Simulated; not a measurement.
# Pt2Si2Tm, a composed functional: a self-consistent calculation at fixed positions

Program: an electronic-structure code (development build), plane waves with its own PAW datasets. The cell is disordered. It was generated, and needn't be a real material.

## Input

Lengths are in Å, energies in eV and positions fractional. Keys for the starting density, mixing and convergence are left out.

```yaml
crystal:
  lattice:
    - [4.941098, 0.872127, 0.337301]
    - [-0.302049, 3.998672, 0.800942]
    - [0.07032, 0.772478, 4.64126]
  atoms:
    - { symbol: Pt, position: [0.885877, 0.46372, 0.259783] }
    - { symbol: Pt, position: [0.288768, 0.700042, 0.895464] }
    - { symbol: Si, position: [0.958869, 0.841121, 0.53419] }
    - { symbol: Si, position: [0.906474, 0.254505, 0.820135] }
    - { symbol: Tm, position: [0.475471, 0.018007, 0.276675] }
kpoints:
  mp_grid: { grid: [4, 5, 4], shift: [0.5, 0.0, 0.0] }
magnetization:
  spin_polarized: false
scf:
  occupations: { method: fermi_dirac, width: 0.0229 }
  lower_state_search: "off"
hamiltonian:
  pseudopotentials: { kind: paw }
  xc:
    exchange: { pbe: { weight: 1.0, kappa: 0.721, mu: 0.2574 } }
    correlation: { pbe: { weight: 1.0, beta: 0.0307 } }
basis:
  ecutwfc: 420
```

## Result

- Free energy: -39490.9227 eV per cell, -7898.1845 eV per atom (its zero depends on the PAW datasets)
- Energy extrapolated to zero smearing: -39490.9080 eV per cell
- Valence electrons: 67
- k-points at the start of the run: 40
- Spin: not polarised

Electrons near each atom are the smooth valence density's integral over a sphere (radii in Å: Pt 1.40, Si 1.40, Tm 1.40). The spheres may overlap, only waves up to 11 Å⁻¹ are summed, and the values aren't ionic charges.

| Atom | Electrons |
|---|---|
| Pt 1 | 17.35 |
| Pt 2 | 17.16 |
| Si 3 | 3.93 |
| Si 4 | 3.54 |
| Tm 5 | 21.12 |

Long-wave Fourier components of the smooth valence density, as its integral over the cell times exp(-iG·r), in electrons:

| h k l | d, Å | Re | Im |
|---|---|---|---|
| 1 0 0 | 4.984 | -7.26 | -5.61 |
| 0 0 1 | 4.391 | 5.93 | -21.5 |
| 0 1 0 | 3.815 | 1.90 | 7.20 |
| 0 1 1 | 3.549 | -16.9 | 0.89 |
| 1 0 1 | 3.426 | 10.8 | -2.45 |
| 1 0 -1 | 3.177 | -12.0 | -15.6 |
| 1 1 0 | 3.149 | -10.4 | -8.95 |
| 1 1 1 | 3.091 | 2.30 | 29.6 |
| 1 -1 0 | 2.923 | -33.3 | -3.35 |
| 1 -1 -1 | 2.725 | 7.64 | -11.6 |
| 2 0 0 | 2.492 | 7.24 | 17.9 |
| 0 1 -1 | 2.487 | 4.21 | 13.1 |
| 0 1 2 | 2.271 | -11.3 | 6.36 |
| 2 0 1 | 2.241 | 1.26 | -15.5 |

This state isn't known to be the ground state.
